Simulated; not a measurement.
# Nb3Mn3Si3, PBE: a self-consistent calculation at fixed positions

Program: an electronic-structure code (development build), plane waves with its own PAW datasets. The cell is strained, with displaced atoms. It was generated, and needn't be a real material.

## Input

Lengths are in Å, energies in eV and positions fractional. Keys for the starting density, mixing and convergence are left out.

```yaml
crystal:
  lattice:
    - [6.244735, -0.108926, -0.063118]
    - [-3.2167, 5.47783, -0.060657]
    - [-0.034953, -0.058967, 3.470252]
  atoms:
    - { symbol: Nb, position: [0.642138, 0.022938, 0.490658] }
    - { symbol: Nb, position: [0.427407, 0.434661, 0.484463] }
    - { symbol: Nb, position: [0.028793, 0.58837, 0.485581] }
    - { symbol: Mn, position: [0.225867, 0.987097, 0.998935] }
    - { symbol: Mn, position: [0.784592, 0.77097, 0.060528] }
    - { symbol: Mn, position: [0.967758, 0.220649, 0.037108] }
    - { symbol: Si, position: [0.376417, 0.678201, 0.030244] }
    - { symbol: Si, position: [0.677848, 0.346795, 0.991273] }
    - { symbol: Si, position: [0.003552, 0.977992, 0.526851] }
kpoints:
  mp_grid: { grid: [4, 4, 5], shift: [0.5, 0.5, 0.0] }
magnetization:
  spin_polarized: false
scf:
  occupations: { method: fermi_dirac }
  lower_state_search: "off"
hamiltonian:
  pseudopotentials: { kind: paw }
  xc: pbe
basis:
  ecutwfc: 420
```

## Result

- Free energy: -27263.2273 eV per cell, -3029.2475 eV per atom (its zero depends on the PAW datasets)
- Energy extrapolated to zero smearing: -27263.0878 eV per cell
- Valence electrons: 96
- k-points at the start of the run: 40
- Spin: not polarised

Electrons near each atom are the smooth valence density's integral over a sphere (radii in Å: Nb 1.40, Mn 1.40, Si 1.40). The spheres may overlap, only waves up to 11 Å⁻¹ are summed, and the values aren't ionic charges.

| Atom | Electrons |
|---|---|
| Nb 1 | 11.80 |
| Nb 2 | 11.61 |
| Nb 3 | 11.62 |
| Mn 4 | 15.20 |
| Mn 5 | 15.66 |
| Mn 6 | 15.34 |
| Si 7 | 4.22 |
| Si 8 | 4.11 |
| Si 9 | 4.89 |

Long-wave Fourier components of the smooth valence density, as its integral over the cell times exp(-iG·r), in electrons:

| h k l | d, Å | Re | Im |
|---|---|---|---|
| 1 -1 0 | 5.493 | 7.52 | 2.46 |
| 0 1 0 | 5.418 | 9.29 | 1.66 |
| 1 0 0 | 5.327 | 11.8 | 4.67 |
| 0 0 1 | 3.468 | 10.9 | -8.75 |
| 1 -2 0 | 3.175 | -14.8 | -7.85 |
| 2 -1 0 | 3.120 | -19.8 | 5.55 |
| 1 1 0 | 3.079 | -4.09 | -0.88 |
| 0 1 -1 | 2.968 | 14.7 | 0.37 |
| 1 0 -1 | 2.954 | 10.7 | 2.98 |
| 1 -1 -1 | 2.934 | 10.1 | 0.12 |
| 1 -1 1 | 2.931 | 15.2 | -6.63 |
| 0 1 1 | 2.876 | 17.9 | 0.58 |
| 1 0 1 | 2.861 | 18.7 | -2.23 |
| 2 -2 0 | 2.746 | 0.74 | -4.95 |

This state isn't known to be the ground state.
